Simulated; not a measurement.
# TmSb, r2SCANh: a self-consistent calculation at fixed positions

Program: an electronic-structure code (development build), plane waves with its own PAW datasets. The cell is a known structure type with other elements put in, at an estimated volume. It was generated, and needn't be a real material.

## Input

Lengths are in Å, energies in eV and positions fractional. Keys for the starting density, mixing and convergence are left out.

```yaml
crystal:
  lattice:
    - [0.0, 3.049958, 3.049958]
    - [3.049958, 0.0, 3.049958]
    - [3.049958, 3.049958, 0.0]
  atoms:
    - { symbol: Tm, position: [0.0, 0.0, 0.0] }
    - { symbol: Sb, position: [0.5, 0.5, 0.5] }
kpoints:
  mp_grid: { grid: [3, 3, 3], shift: [0, 0, 0] }
magnetization:
  spin_polarized: false
scf:
  occupations: { method: gaussian, width: 0.1489 }
hamiltonian:
  pseudopotentials: { kind: paw }
  xc: r2scanh
basis:
  ecutwfc: 500
```

## Result

The hybrid ran on the mesh above. Its free energy and density were then corrected to a 5×5×5 mesh, by adding the change that an r2SCAN run showed between the two meshes.

- Free energy: -19420.4157 eV per cell, -9710.2078 eV per atom (its zero depends on the PAW datasets)
- Valence electrons: 38
- Spin: not polarised

Electrons near each atom are the smooth valence density's integral over a sphere (radii in Å: Tm 1.40, Sb 1.40). The spheres may overlap, only waves up to 11 Å⁻¹ are summed, and the values aren't ionic charges.

| Atom | Electrons |
|---|---|
| Tm 1 | 20.70 |
| Sb 2 | 13.33 |

Long-wave Fourier components of the smooth valence density, as its integral over the cell times exp(-iG·r), in electrons:

| h k l | d, Å | Re | Im |
|---|---|---|---|
| 0 0 1 | 3.522 | 6.91 | 0.00 |
| 0 1 0 | 3.522 | 6.91 | 0.00 |
| 1 0 0 | 3.522 | 6.88 | 0.00 |
| 1 1 1 | 3.522 | 6.91 | 0.00 |
| 0 1 1 | 3.050 | 24.8 | 0.00 |
| 1 0 1 | 3.050 | 24.8 | 0.00 |
| 1 1 0 | 3.050 | 24.8 | 0.00 |
| 0 1 -1 | 2.157 | 18.8 | 0.00 |
| 1 0 -1 | 2.157 | 18.8 | 0.00 |
| 1 1 2 | 2.157 | 18.8 | 0.00 |
| 1 2 1 | 2.157 | 18.8 | 0.00 |
| 1 -1 0 | 2.157 | 18.8 | 0.00 |
| 2 1 1 | 2.157 | 18.8 | 0.00 |
| 0 1 2 | 1.839 | 5.48 | 0.00 |

A later search on this cell and these settings reached a state 57 meV per atom lower, so the state above isn't the ground state.
